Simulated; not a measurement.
# O2N4H8C2, a composed functional: a self-consistent calculation at fixed positions

Program: an electronic-structure code (development build), plane waves with its own PAW datasets. The cell matches entry 1566514 of the Crystallography Open Database, at 1.010 times its volume per atom.

## Input

Lengths are in Å, energies in eV and positions fractional. Keys for the starting density, mixing and convergence are left out.

```yaml
crystal:
  lattice:
    - [5.595559, 0.0, 0.0]
    - [0.0, 5.595559, 0.0]
    - [0.0, 0.0, 4.700751]
  atoms:
    - { symbol: O, position: [0.0, 0.5, 0.59624] }
    - { symbol: O, position: [0.5, 0.0, 0.40376] }
    - { symbol: "N", position: [0.14477, 0.64477, 0.17852] }
    - { symbol: "N", position: [0.64477, 0.85523, 0.82148] }
    - { symbol: "N", position: [0.85523, 0.35523, 0.17852] }
    - { symbol: "N", position: [0.35523, 0.14477, 0.82148] }
    - { symbol: H, position: [0.2547, 0.7547, 0.2852] }
    - { symbol: H, position: [0.7547, 0.7453, 0.7148] }
    - { symbol: H, position: [0.7453, 0.2453, 0.2852] }
    - { symbol: H, position: [0.2453, 0.2547, 0.7148] }
    - { symbol: H, position: [0.1427, 0.6427, 0.9649] }
    - { symbol: H, position: [0.6427, 0.8573, 0.0351] }
    - { symbol: H, position: [0.8573, 0.3573, 0.9649] }
    - { symbol: H, position: [0.3573, 0.1427, 0.0351] }
    - { symbol: C, position: [0.0, 0.5, 0.32825] }
    - { symbol: C, position: [0.5, 0.0, 0.67175] }
kpoints:
  mp_grid: { grid: [3, 3, 4], shift: [0.5, 0.5, 0.5] }
magnetization:
  spin_polarized: false
scf:
  occupations: { method: gaussian, width: 0.0518 }
  lower_state_search: "off"
hamiltonian:
  pseudopotentials: { kind: paw }
  xc: { exchange: b88, correlation: pbe }
basis:
  ecutwfc: 420
```

## Result

- Free energy: -3311.1067 eV per cell, -206.9442 eV per atom (its zero depends on the PAW datasets)
- Energy extrapolated to zero smearing: -3311.1067 eV per cell
- Valence electrons: 48
- k-points at the start of the run: 6
- Spin: not polarised

Electrons near each atom are the smooth valence density's integral over a sphere (radii in Å: O 0.95, N 1.02, H 0.66, C 1.06). The spheres may overlap, only waves up to 11 Å⁻¹ are summed, and the values aren't ionic charges.

| Atom | Electrons |
|---|---|
| O 1 | 5.98 |
| O 2 | 5.98 |
| N 3 | 5.67 |
| N 4 | 5.67 |
| N 5 | 5.67 |
| N 6 | 5.67 |
| H 7 | 0.97 |
| H 8 | 0.97 |
| H 9 | 0.97 |
| H 10 | 0.97 |
| H 11 | 0.97 |
| H 12 | 0.97 |
| H 13 | 0.97 |
| H 14 | 0.97 |
| C 15 | 5.61 |
| C 16 | 5.61 |

Long-wave Fourier components of the smooth valence density, as its integral over the cell times exp(-iG·r), in electrons:

| h k l | d, Å | Re | Im |
|---|---|---|---|
| 0 0 1 | 4.701 | -1.85 | 0.00 |
| 1 1 0 | 3.957 | -22.7 | 0.00 |
| 1 -1 0 | 3.957 | -22.7 | 0.00 |
| 0 1 1 | 3.599 | 0.00 | 6.94 |
| 0 1 -1 | 3.599 | 0.00 | -6.94 |
| 1 0 1 | 3.599 | 0.00 | -6.94 |
| 1 0 -1 | 3.599 | 0.00 | 6.94 |
| 1 1 1 | 3.027 | 6.36 | -9.75 |
| 1 1 -1 | 3.027 | 6.36 | 9.75 |
| 1 -1 1 | 3.027 | 6.36 | 9.75 |
| 1 -1 -1 | 3.027 | 6.36 | -9.75 |
| 0 2 0 | 2.798 | 6.72 | 0.00 |
| 2 0 0 | 2.798 | 6.72 | 0.00 |
| 1 2 0 | 2.502 | -10.4 | 0.00 |

This state isn't known to be the ground state.
